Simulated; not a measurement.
# Pt6Y2, r2SCAN: a self-consistent calculation at fixed positions

Program: an electronic-structure code (development build), plane waves with its own PAW datasets. The cell is a known structure type with other elements put in, at an estimated volume, with no exact symmetry. It was generated, and needn't be a real material.

## Input

Lengths are in Å, energies in eV and positions fractional. Keys for the starting density, mixing and convergence are left out.

```yaml
crystal:
  lattice:
    - [3.06716937, 4.93211015, 0.00059772]
    - [3.11413456, -4.96256101, -0.11653087]
    - [0.07960902, -0.05214978, -4.18550093]
  atoms:
    - { symbol: Pt, position: [0.831721, 0.183952, 0.772351] }
    - { symbol: Pt, position: [0.150635, 0.805176, 0.292619] }
    - { symbol: "Y", position: [0.333676, 0.610583, 0.766998] }
    - { symbol: "Y", position: [0.6258, 0.358262, 0.227412] }
    - { symbol: Pt, position: [0.295053, 0.134419, 0.769117] }
    - { symbol: Pt, position: [0.68022, 0.8753, 0.226533] }
    - { symbol: Pt, position: [0.129183, 0.313945, 0.247854] }
    - { symbol: Pt, position: [0.878472, 0.693017, 0.745069] }
kpoints:
  mp_grid: { grid: [4, 4, 4], shift: [0.5, 0.0, 0.5] }
magnetization:
  spin_polarized: false
scf:
  occupations: { method: fermi_dirac }
  lower_state_search: "off"
hamiltonian:
  pseudopotentials: { kind: paw }
  xc: r2scan
basis:
  ecutwfc: 500
```

## Result

- Free energy: -82944.7152 eV per cell, -10368.0894 eV per atom (its zero depends on the PAW datasets)
- Energy extrapolated to zero smearing: -82944.6507 eV per cell
- Valence electrons: 130
- k-points at the start of the run: 32
- Spin: not polarised

Electrons near each atom are the smooth valence density's integral over a sphere (radii in Å: Pt 1.40, Y 1.40). The spheres may overlap, only waves up to 11 Å⁻¹ are summed, and the values aren't ionic charges.

| Atom | Electrons |
|---|---|
| Pt 1 | 17.34 |
| Pt 2 | 17.36 |
| Y 3 | 9.37 |
| Y 4 | 9.27 |
| Pt 5 | 17.32 |
| Pt 6 | 17.26 |
| Pt 7 | 17.42 |
| Pt 8 | 17.41 |

Long-wave Fourier components of the smooth valence density, as its integral over the cell times exp(-iG·r), in electrons:

| h k l | d, Å | Re | Im |
|---|---|---|---|
| 0 1 0 | 5.261 | 9.06 | -1.15 |
| 1 0 0 | 5.219 | 16.8 | -1.73 |
| 1 -1 0 | 4.946 | 5.11 | 0.96 |
| 0 0 1 | 4.182 | 3.54 | 0.44 |
| 0 1 1 | 3.348 | 9.26 | -5.13 |
| 1 0 1 | 3.295 | -8.43 | 6.22 |
| 1 0 -1 | 3.234 | 2.06 | 1.53 |
| 1 -1 -1 | 3.232 | -10.4 | 3.25 |
| 0 1 -1 | 3.205 | -7.43 | -4.91 |
| 1 -1 1 | 3.156 | 13.9 | 5.74 |
| 1 1 0 | 3.089 | -8.83 | 4.42 |
| 1 -2 0 | 2.920 | -13.5 | 2.11 |
| 2 -1 0 | 2.898 | -13.2 | -4.65 |
| 0 2 0 | 2.631 | -28.7 | -0.28 |

This state isn't known to be the ground state.
